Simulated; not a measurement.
# Ba2Zr4O8, a composed functional: a self-consistent calculation at fixed positions

Program: an electronic-structure code (development build), plane waves with its own PAW datasets. The cell is a known structure type with other elements put in, at an estimated volume. It was generated, and needn't be a real material.

## Input

Lengths are in Å, energies in eV and positions fractional. Keys for the starting density, mixing and convergence are left out.

```yaml
crystal:
  lattice:
    - [0.0, 6.644344, 0.0]
    - [6.644344, 0.0, 0.0]
    - [3.322172, 3.322172, -4.849061]
  atoms:
    - { symbol: Ba, position: [0.625, 0.375, 0.25] }
    - { symbol: Ba, position: [0.375, 0.625, 0.75] }
    - { symbol: Zr, position: [0.0, 0.0, 0.0] }
    - { symbol: Zr, position: [0.0, 0.5, 0.5] }
    - { symbol: Zr, position: [0.5, 0.0, 0.0] }
    - { symbol: Zr, position: [0.0, 0.0, 0.5] }
    - { symbol: O, position: [0.2158, 0.2337, 0.5326] }
    - { symbol: O, position: [0.2337, 0.7516, 0.0326] }
    - { symbol: O, position: [0.7516, 0.2337, 0.5326] }
    - { symbol: O, position: [0.2337, 0.2158, 0.0326] }
    - { symbol: O, position: [0.7842, 0.7663, 0.4674] }
    - { symbol: O, position: [0.7663, 0.7842, 0.9674] }
    - { symbol: O, position: [0.2484, 0.7663, 0.4674] }
    - { symbol: O, position: [0.7663, 0.2484, 0.9674] }
kpoints:
  mp_grid: { grid: [4, 4, 4], shift: [0.0, 0.0, 0.0] }
magnetization:
  spin_polarized: false
scf:
  occupations: { method: tetrahedron }
  lower_state_search: "off"
hamiltonian:
  pseudopotentials: { kind: paw }
  xc: { exchange: rpw86, correlation: pbe }
basis:
  ecutwfc: 420
```

## Result

- Free energy: -33506.0493 eV per cell, -2393.2892 eV per atom (its zero depends on the PAW datasets)
- Valence electrons: 116
- k-points at the start of the run: 13
- Spin: not polarised

Electrons near each atom are the smooth valence density's integral over a sphere (radii in Å: Ba 1.40, Zr 1.40, O 0.95). The spheres may overlap, only waves up to 11 Å⁻¹ are summed, and the values aren't ionic charges.

| Atom | Electrons |
|---|---|
| Ba 1 | 7.78 |
| Ba 2 | 7.78 |
| Zr 3 | 10.07 |
| Zr 4 | 10.07 |
| Zr 5 | 10.07 |
| Zr 6 | 10.07 |
| O 7 | 5.74 |
| O 8 | 5.74 |
| O 9 | 5.74 |
| O 10 | 5.74 |
| O 11 | 5.74 |
| O 12 | 5.74 |
| O 13 | 5.74 |
| O 14 | 5.74 |

Long-wave Fourier components of the smooth valence density, as its integral over the cell times exp(-iG·r), in electrons:

| h k l | d, Å | Re | Im |
|---|---|---|---|
| 0 1 0 | 5.481 | 13.4 | 0.00 |
| 0 1 1 | 5.481 | 13.4 | 0.00 |
| 1 0 0 | 5.481 | 13.4 | 0.00 |
| 1 0 1 | 5.481 | -13.4 | 0.00 |
| 1 1 0 | 3.374 | 9.42 | 0.00 |
| 1 1 2 | 3.374 | -9.42 | 0.00 |
| 1 -1 1 | 3.374 | -9.42 | 0.00 |
| 1 -1 -1 | 3.374 | 9.42 | 0.00 |
| 0 2 1 | 3.322 | 8.86 | 0.00 |
| 2 0 1 | 3.322 | -8.86 | 0.00 |
| 0 1 2 | 2.907 | 12.7 | 0.00 |
| 0 1 -1 | 2.907 | 12.7 | 0.00 |
| 1 0 2 | 2.907 | 12.7 | 0.00 |
| 1 0 -1 | 2.907 | -12.7 | 0.00 |

This state isn't known to be the ground state.
